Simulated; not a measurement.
# Be3F6, r2SCAN: a self-consistent calculation at fixed positions

Program: an electronic-structure code (development build), plane waves with its own PAW datasets. The cell is strained, with displaced atoms. It was generated, and needn't be a real material.

## Input

Lengths are in Å, energies in eV and positions fractional. Keys for the starting density, mixing and convergence are left out.

```yaml
crystal:
  lattice:
    - [4.751149, -0.07083, -0.030863]
    - [-2.436915, 3.906287, -0.095249]
    - [-0.034135, -0.141352, 5.39674]
  atoms:
    - { symbol: Be, position: [0.466921, 0.994161, 0.329274] }
    - { symbol: Be, position: [0.994299, 0.461987, 0.670222] }
    - { symbol: Be, position: [0.530013, 0.533808, 3.9e-05] }
    - { symbol: F, position: [0.421063, 0.265979, 0.21076] }
    - { symbol: F, position: [0.737153, 0.150023, 0.551177] }
    - { symbol: F, position: [0.865064, 0.587731, 0.887866] }
    - { symbol: F, position: [0.269087, 0.422908, 0.789427] }
    - { symbol: F, position: [0.145968, 0.731083, 0.455331] }
    - { symbol: F, position: [0.57278, 0.84438, 0.122093] }
kpoints:
  mp_grid: { grid: [5, 5, 4], shift: [0.5, 0.0, 0.5] }
magnetization:
  spin_polarized: false
scf:
  occupations: { method: fermi_dirac, width: 0.0336 }
  lower_state_search: "off"
hamiltonian:
  pseudopotentials: { kind: paw }
  xc: r2scan
basis:
  ecutwfc: 500
```

## Result

- Free energy: -5152.2763 eV per cell, -572.4751 eV per atom (its zero depends on the PAW datasets)
- Energy extrapolated to zero smearing: -5152.2763 eV per cell
- Valence electrons: 48
- k-points at the start of the run: 50
- Spin: not polarised

Electrons near each atom are the smooth valence density's integral over a sphere (radii in Å: Be 1.31, F 0.96). The spheres may overlap, only waves up to 11 Å⁻¹ are summed, and the values aren't ionic charges.

| Atom | Electrons |
|---|---|
| Be 1 | 5.89 |
| Be 2 | 6.35 |
| Be 3 | 5.98 |
| F 4 | 6.85 |
| F 5 | 6.90 |
| F 6 | 6.84 |
| F 7 | 6.87 |
| F 8 | 6.85 |
| F 9 | 6.90 |

Long-wave Fourier components of the smooth valence density, as its integral over the cell times exp(-iG·r), in electrons:

| h k l | d, Å | Re | Im |
|---|---|---|---|
| 0 0 1 | 5.390 | 0.44 | -0.05 |
| 1 -1 0 | 4.104 | -6.29 | 0.10 |
| 1 0 0 | 3.991 | -5.05 | -0.46 |
| 0 1 0 | 3.865 | -5.64 | 0.47 |
| 1 -1 1 | 3.292 | 7.22 | -0.48 |
| 1 0 -1 | 3.271 | -4.32 | -7.96 |
| 1 -1 -1 | 3.239 | 14.1 | 0.01 |
| 0 1 -1 | 3.226 | -7.41 | 12.1 |
| 1 0 1 | 3.147 | -6.86 | 11.9 |
| 0 1 1 | 3.062 | -4.11 | -6.38 |
| 0 0 2 | 2.695 | 0.41 | -0.43 |
| 2 -1 0 | 2.374 | -5.89 | -11.5 |
| 1 -2 0 | 2.295 | -5.05 | 10.4 |
| 1 0 -2 | 2.276 | 1.78 | -3.06 |

This state isn't known to be the ground state.
